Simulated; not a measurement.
# RuLaF2, PBE with spin-orbit coupling: a self-consistent calculation at fixed positions

Program: an electronic-structure code (development build), plane waves with its own PAW datasets. The cell is a known structure type with other elements put in, then strained and with its atoms displaced. It was generated, and needn't be a real material.

## Input

Lengths are in Å, energies in eV and positions fractional. Keys for the starting density, mixing and convergence are left out.

```yaml
crystal:
  lattice:
    - [1.844015, 2.951825, 0.008622]
    - [-1.591497, 2.806034, 0.069351]
    - [-0.194782, -1.837289, 6.199228]
  atoms:
    - { symbol: Ru, position: [0.518155, 0.520506, 0.515335], spin: 2, spin_axis: [0.52982, 0.84811, 0.00248] }
    - { symbol: La, position: [0.948628, 0.051044, 0.026403] }
    - { symbol: F, position: [0.189178, 0.250975, 0.71412] }
    - { symbol: F, position: [0.763915, 0.768716, 0.280443] }
kpoints:
  mp_grid: { grid: [6, 6, 3], shift: [0.0, 0.0, 0.0] }
magnetization:
  noncollinear: true
  spin_orbit: true
scf:
  occupations: { method: fermi_dirac }
hamiltonian:
  pseudopotentials: { kind: paw_fr }
  xc: pbe
basis:
  ecutwfc: 420
```

## Result

- Free energy: -13750.2973 eV per cell, -3437.5743 eV per atom (its zero depends on the PAW datasets)
- Energy extrapolated to zero smearing: -13750.2421 eV per cell
- Valence electrons: 41
- k-points at the start of the run: 108
- Spin: spinor wavefunctions
- Total spin moment of the cell: about (1.9, 0.1, -2.1) μB

Electrons near each atom are the smooth valence density's integral over a sphere (radii in Å: Ru 1.40, La 1.40, F 0.96). The spheres may overlap, only waves up to 11 Å⁻¹ are summed, and the values aren't ionic charges. The spin moments are the program's own, under a smooth weight round each atom that overlaps its neighbours', so an atom can show some of a neighbour's spin and they needn't add up to the total.

| Atom | Electrons | Spin moment (x, y, z), μB |
|---|---|---|
| Ru 1 | 14.74 | 1.38, 0.04, -1.51 |
| La 2 | 8.41 | 0.03, 0.00, -0.04 |
| F 3 | 6.70 | 0.17, 0.00, -0.18 |
| F 4 | 6.73 | 0.12, 0.00, -0.14 |

Long-wave Fourier components of the smooth valence density, as its integral over the cell times exp(-iG·r), in electrons:

| h k l | d, Å | Re | Im |
|---|---|---|---|
| 0 0 1 | 6.220 | -8.39 | -0.08 |
| 0 0 2 | 3.110 | 3.88 | -3.70 |
| 1 0 0 | 3.011 | -3.42 | 2.74 |
| 1 0 -1 | 2.923 | 2.34 | 0.24 |
| 1 1 -1 | 2.825 | -6.46 | 1.89 |
| 0 1 0 | 2.821 | -5.17 | 0.01 |
| 1 1 0 | 2.766 | 2.26 | -2.98 |
| 0 1 -1 | 2.679 | 1.82 | -0.01 |
| 1 0 1 | 2.538 | 19.5 | 0.17 |
| 0 1 1 | 2.472 | 19.3 | -3.42 |
| 1 1 -2 | 2.413 | 19.4 | 0.90 |
| 1 0 -2 | 2.387 | -4.00 | 1.11 |
| 1 1 1 | 2.308 | -0.26 | 2.51 |
| 0 1 -2 | 2.210 | -1.76 | -0.74 |

This state isn't known to be the ground state.
